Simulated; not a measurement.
# FeLi2As2, revPBE with spin-orbit coupling: a self-consistent calculation at fixed positions

Program: an electronic-structure code (development build), plane waves with its own PAW datasets. The cell is a crystal's, with a point defect. It was generated, and needn't be a real material.

## Input

Lengths are in Å, energies in eV and positions fractional. Keys for the starting density, mixing and convergence are left out.

```yaml
crystal:
  lattice:
    - [3.770438, 0.025982, 0.026688]
    - [0.025982, 3.891668, 0.020058]
    - [0.044874, 0.033726, 6.363847]
  atoms:
    - { symbol: Fe, position: [0.481089, 0.492726, 0.991978], spin: 4, spin_axis: [0.00705, 0.0053, 0.99996] }
    - { symbol: Li, position: [0.508373, 0.000587, 0.727217] }
    - { symbol: Li, position: [0.003835, 0.502225, 0.225818] }
    - { symbol: As, position: [0.518029, 0.002428, 0.23838] }
    - { symbol: As, position: [0.013313, 0.496527, 0.75923] }
kpoints:
  mp_grid: { grid: [5, 5, 3], shift: [0.5, 0.5, 0.0] }
magnetization:
  noncollinear: true
  spin_orbit: true
scf:
  occupations: { method: cold, width: 0.0882 }
hamiltonian:
  pseudopotentials: { kind: paw_fr }
  xc: revpbe
basis:
  ecutwfc: 420
```

## Result

- Free energy: -14616.0626 eV per cell, -2923.2125 eV per atom (its zero depends on the PAW datasets)
- Energy extrapolated to zero smearing: -14616.0624 eV per cell
- Valence electrons: 52
- k-points at the start of the run: 75
- Spin: spinor wavefunctions
- Total spin moment of the cell: about (0.3, -2.6, 0.7) μB

Electrons near each atom are the smooth valence density's integral over a sphere (radii in Å: Fe 1.40, Li 1.40, As 1.40). The spheres may overlap, only waves up to 11 Å⁻¹ are summed, and the values aren't ionic charges. The spin moments are the program's own, under a smooth weight round each atom that overlaps its neighbours', so an atom can show some of a neighbour's spin and they needn't add up to the total.

| Atom | Electrons | Spin moment (x, y, z), μB |
|---|---|---|
| Fe 1 | 15.66 | 0.24, -2.29, 0.61 |
| Li 2 | 2.77 | 0.00, -0.04, 0.01 |
| Li 3 | 2.91 | 0.01, -0.06, 0.01 |
| As 4 | 13.97 | 0.00, -0.01, 0.00 |
| As 5 | 14.07 | 0.00, -0.02, 0.01 |

Long-wave Fourier components of the smooth valence density, as its integral over the cell times exp(-iG·r), in electrons:

| h k l | d, Å | Re | Im |
|---|---|---|---|
| 0 0 1 | 6.363 | 16.5 | 0.75 |
| 0 1 0 | 3.891 | -12.8 | -1.01 |
| 1 0 0 | 3.770 | -12.5 | -1.13 |
| 0 1 1 | 3.335 | -12.3 | -18.7 |
| 0 1 -1 | 3.305 | -12.5 | 17.5 |
| 1 0 1 | 3.264 | -9.36 | 15.2 |
| 1 0 -1 | 3.224 | -13.3 | -17.9 |
| 0 0 2 | 3.182 | -12.6 | -0.23 |
| 1 1 0 | 2.726 | -11.5 | 3.72 |
| 1 -1 0 | 2.690 | -11.2 | 2.77 |
| 1 1 1 | 2.522 | 9.29 | 2.24 |
| 1 1 -1 | 2.490 | 8.28 | 1.37 |
| 1 -1 1 | 2.480 | 8.66 | 1.34 |
| 0 1 2 | 2.476 | -9.85 | -3.36 |

This state isn't known to be the ground state.
